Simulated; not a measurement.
# HHg4, r2SCANh: a self-consistent calculation at fixed positions

Program: an electronic-structure code (development build), plane waves with its own PAW datasets. The cell is a known structure type with other elements put in, at an estimated volume. It was generated, and needn't be a real material.

## Input

Lengths are in Å, energies in eV and positions fractional. Keys for the starting density, mixing and convergence are left out.

```yaml
crystal:
  lattice:
    - [-3.047941, 3.047941, 3.047941]
    - [3.047941, -3.047941, 3.047941]
    - [3.047941, 3.047941, -3.047941]
  atoms:
    - { symbol: H, position: [0.0, 0.0, 0.0] }
    - { symbol: Hg, position: [0.5, 0.5, 0.5] }
    - { symbol: Hg, position: [0.5, 0.0, 0.0] }
    - { symbol: Hg, position: [0.0, 0.0, 0.5] }
    - { symbol: Hg, position: [0.0, 0.5, 0.0] }
kpoints:
  mp_grid: { grid: [3, 3, 3], shift: [0, 0, 0] }
magnetization:
  spin_polarized: false
scf:
  occupations: { method: fermi_dirac }
hamiltonian:
  pseudopotentials: { kind: paw }
  xc: r2scanh
basis:
  ecutwfc: 500
```

## Result

The hybrid ran on the mesh above. Its free energy and density were then corrected to a 4×4×4 mesh, by adding the change that an r2SCAN run showed between the two meshes.

- Free energy: -55321.0135 eV per cell, -11064.2027 eV per atom (its zero depends on the PAW datasets)
- Valence electrons: 81
- k-points at the start of the run: 4
- Spin: not polarised

Electrons near each atom are the smooth valence density's integral over a sphere (radii in Å: H 0.66, Hg 1.40). The spheres may overlap, only waves up to 11 Å⁻¹ are summed, and the values aren't ionic charges.

| Atom | Electrons |
|---|---|
| H 1 | 0.49 |
| Hg 2 | 18.53 |
| Hg 3 | 18.53 |
| Hg 4 | 18.53 |
| Hg 5 | 18.53 |

Long-wave Fourier components of the smooth valence density, as its integral over the cell times exp(-iG·r), in electrons:

| h k l | d, Å | Re | Im |
|---|---|---|---|
| 0 0 1 | 4.310 | 0.83 | 0.00 |
| 0 1 0 | 4.310 | 0.83 | 0.00 |
| 0 1 -1 | 4.310 | 0.83 | 0.00 |
| 1 0 0 | 4.310 | 0.83 | 0.00 |
| 1 0 -1 | 4.310 | 0.83 | 0.00 |
| 1 -1 0 | 4.310 | 0.83 | 0.00 |
| 1 1 -1 | 3.048 | -50.0 | 0.00 |
| 1 -1 1 | 3.048 | -50.0 | 0.00 |
| 1 -1 -1 | 3.048 | -50.0 | 0.00 |
| 0 1 1 | 2.489 | 0.52 | 0.00 |
| 0 1 -2 | 2.489 | 0.52 | 0.00 |
| 0 2 -1 | 2.489 | 0.52 | 0.00 |
| 1 0 1 | 2.489 | 0.52 | 0.00 |
| 1 0 -2 | 2.489 | 0.52 | 0.00 |

This state isn't known to be the ground state.
